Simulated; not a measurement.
# Bi4La2Au2, HSE06: a self-consistent calculation at fixed positions

Program: an electronic-structure code (development build), plane waves with its own PAW datasets. The cell is a known structure type with other elements put in, at an estimated volume. It was generated, and needn't be a real material.

## Input

Lengths are in Å, energies in eV and positions fractional. Keys for the starting density, mixing and convergence are left out.

```yaml
crystal:
  lattice:
    - [4.68202, 0.0, 0.0]
    - [0.0, 4.68202, 0.0]
    - [0.0, 0.0, 9.92295]
  atoms:
    - { symbol: Bi, position: [0.25, 0.25, 0.8153] }
    - { symbol: Bi, position: [0.75, 0.75, 0.1847] }
    - { symbol: La, position: [0.75, 0.75, 0.7635] }
    - { symbol: La, position: [0.25, 0.25, 0.2365] }
    - { symbol: Bi, position: [0.75, 0.25, 0.5] }
    - { symbol: Bi, position: [0.25, 0.75, 0.5] }
    - { symbol: Au, position: [0.75, 0.25, 0.0] }
    - { symbol: Au, position: [0.25, 0.75, 0.0] }
kpoints:
  mp_grid: { grid: [2, 2, 1], shift: [0, 0, 0] }
magnetization:
  spin_polarized: false
scf:
  occupations: { method: fermi_dirac }
hamiltonian:
  pseudopotentials: { kind: paw }
  xc: hse06
basis:
  ecutwfc: 420
```

## Result

The hybrid ran on the mesh above. Its free energy and density were then corrected to a 4×4×2 mesh, by adding the change that a PBE run showed between the two meshes.

- Free energy: -88420.5890 eV per cell, -11052.5736 eV per atom (its zero depends on the PAW datasets)
- Valence electrons: 120
- k-points at the start of the run: 3
- Spin: not polarised

Electrons near each atom are the smooth valence density's integral over a sphere (radii in Å: Bi 1.40, La 1.40, Au 1.40). The spheres may overlap, only waves up to 11 Å⁻¹ are summed, and the values aren't ionic charges.

| Atom | Electrons |
|---|---|
| Bi 1 | 12.90 |
| Bi 2 | 12.90 |
| La 3 | 8.16 |
| La 4 | 8.16 |
| Bi 5 | 12.85 |
| Bi 6 | 12.85 |
| Au 7 | 17.88 |
| Au 8 | 17.88 |

Long-wave Fourier components of the smooth valence density, as its integral over the cell times exp(-iG·r), in electrons:

| h k l | d, Å | Re | Im |
|---|---|---|---|
| 0 0 1 | 9.923 | 21.0 | 0.00 |
| 0 0 2 | 4.962 | 24.7 | 0.00 |
| 0 1 1 | 4.234 | 6.95 | 0.00 |
| 0 1 -1 | 4.234 | -6.95 | 0.00 |
| 1 0 1 | 4.234 | 6.95 | 0.00 |
| 1 0 -1 | 4.234 | -6.95 | 0.00 |
| 0 1 2 | 3.405 | 11.4 | 0.00 |
| 0 1 -2 | 3.405 | -11.4 | 0.00 |
| 1 0 2 | 3.405 | 11.4 | 0.00 |
| 1 0 -2 | 3.405 | -11.4 | 0.00 |
| 1 1 0 | 3.311 | 16.4 | 0.00 |
| 1 -1 0 | 3.311 | -16.4 | 0.00 |
| 0 0 3 | 3.308 | -10.7 | 0.00 |
| 1 1 1 | 3.140 | 0.54 | 0.00 |

This state isn't known to be the ground state.
